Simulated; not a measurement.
# H4P2O8Cs2, r2SCAN: a self-consistent calculation at fixed positions

Program: an electronic-structure code (development build), plane waves with its own PAW datasets. The cell is disordered. It was generated, and needn't be a real material.

## Input

Lengths are in Å, energies in eV and positions fractional. Keys for the starting density, mixing and convergence are left out.

```yaml
crystal:
  lattice:
    - [6.178645, 0.562884, -0.094427]
    - [0.223624, 6.076432, -0.449795]
    - [-0.81995, 0.240553, 6.630433]
  atoms:
    - { symbol: H, position: [0.246922, 0.357262, 0.436607] }
    - { symbol: H, position: [0.169357, 0.985163, 0.910948] }
    - { symbol: P, position: [0.332894, 0.238932, 0.956105] }
    - { symbol: P, position: [0.018821, 0.213567, 0.272965] }
    - { symbol: H, position: [0.339983, 0.225334, 0.247563] }
    - { symbol: H, position: [0.284509, 0.203004, 0.642895] }
    - { symbol: O, position: [0.300681, 0.631339, 0.755987] }
    - { symbol: O, position: [0.563175, 0.223945, 0.417124] }
    - { symbol: O, position: [0.032964, 0.032566, 0.550049] }
    - { symbol: O, position: [0.466903, 0.381395, 0.647303] }
    - { symbol: Cs, position: [0.854207, 0.585615, 0.901871] }
    - { symbol: Cs, position: [0.400065, 0.760581, 0.335526] }
    - { symbol: O, position: [0.775666, 0.100993, 0.036693] }
    - { symbol: O, position: [0.913712, 0.067016, 0.797985] }
    - { symbol: O, position: [0.93841, 0.595489, 0.453044] }
    - { symbol: O, position: [0.87945, 0.880227, 0.331966] }
kpoints:
  mp_grid: { grid: [3, 3, 3], shift: [0.0, 0.5, 0.0] }
magnetization:
  spin_polarized: false
scf:
  occupations: { method: fermi_dirac }
  lower_state_search: "off"
hamiltonian:
  pseudopotentials: { kind: paw }
  xc: r2scan
basis:
  ecutwfc: 500
```

## Result

- Free energy: -17469.4139 eV per cell, -1091.8384 eV per atom (its zero depends on the PAW datasets)
- Energy extrapolated to zero smearing: -17469.2592 eV per cell
- Valence electrons: 80
- k-points at the start of the run: 14
- Spin: not polarised

Electrons near each atom are the smooth valence density's integral over a sphere (radii in Å: H 0.66, P 1.39, O 0.95, Cs 1.40). The spheres may overlap, only waves up to 11 Å⁻¹ are summed, and the values aren't ionic charges.

| Atom | Electrons |
|---|---|
| H 1 | 0.46 |
| H 2 | 0.47 |
| P 3 | 3.87 |
| P 4 | 3.92 |
| H 5 | 0.52 |
| H 6 | 0.43 |
| O 7 | 5.28 |
| O 8 | 5.29 |
| O 9 | 5.28 |
| O 10 | 5.27 |
| Cs 11 | 6.69 |
| Cs 12 | 6.69 |
| O 13 | 5.30 |
| O 14 | 5.26 |
| O 15 | 5.24 |
| O 16 | 5.23 |

Long-wave Fourier components of the smooth valence density, as its integral over the cell times exp(-iG·r), in electrons:

| h k l | d, Å | Re | Im |
|---|---|---|---|
| 0 0 1 | 6.623 | -9.77 | 1.95 |
| 1 0 0 | 6.102 | 8.22 | 3.49 |
| 0 1 0 | 6.045 | 4.02 | -4.45 |
| 1 0 -1 | 4.809 | -3.09 | 4.62 |
| 1 1 0 | 4.587 | 11.8 | 12.1 |
| 0 1 -1 | 4.522 | -0.84 | 4.37 |
| 0 1 1 | 4.410 | 3.95 | -9.11 |
| 1 0 1 | 4.223 | 6.03 | 5.15 |
| 1 -1 0 | 4.051 | 8.18 | 0.85 |
| 1 1 -1 | 3.995 | -1.43 | -11.3 |
| 1 1 1 | 3.581 | -3.75 | 4.65 |
| 1 -1 -1 | 3.568 | -3.00 | 2.43 |
| 1 -1 1 | 3.354 | -4.87 | 12.1 |
| 0 0 2 | 3.312 | 1.17 | 12.8 |

This state isn't known to be the ground state.
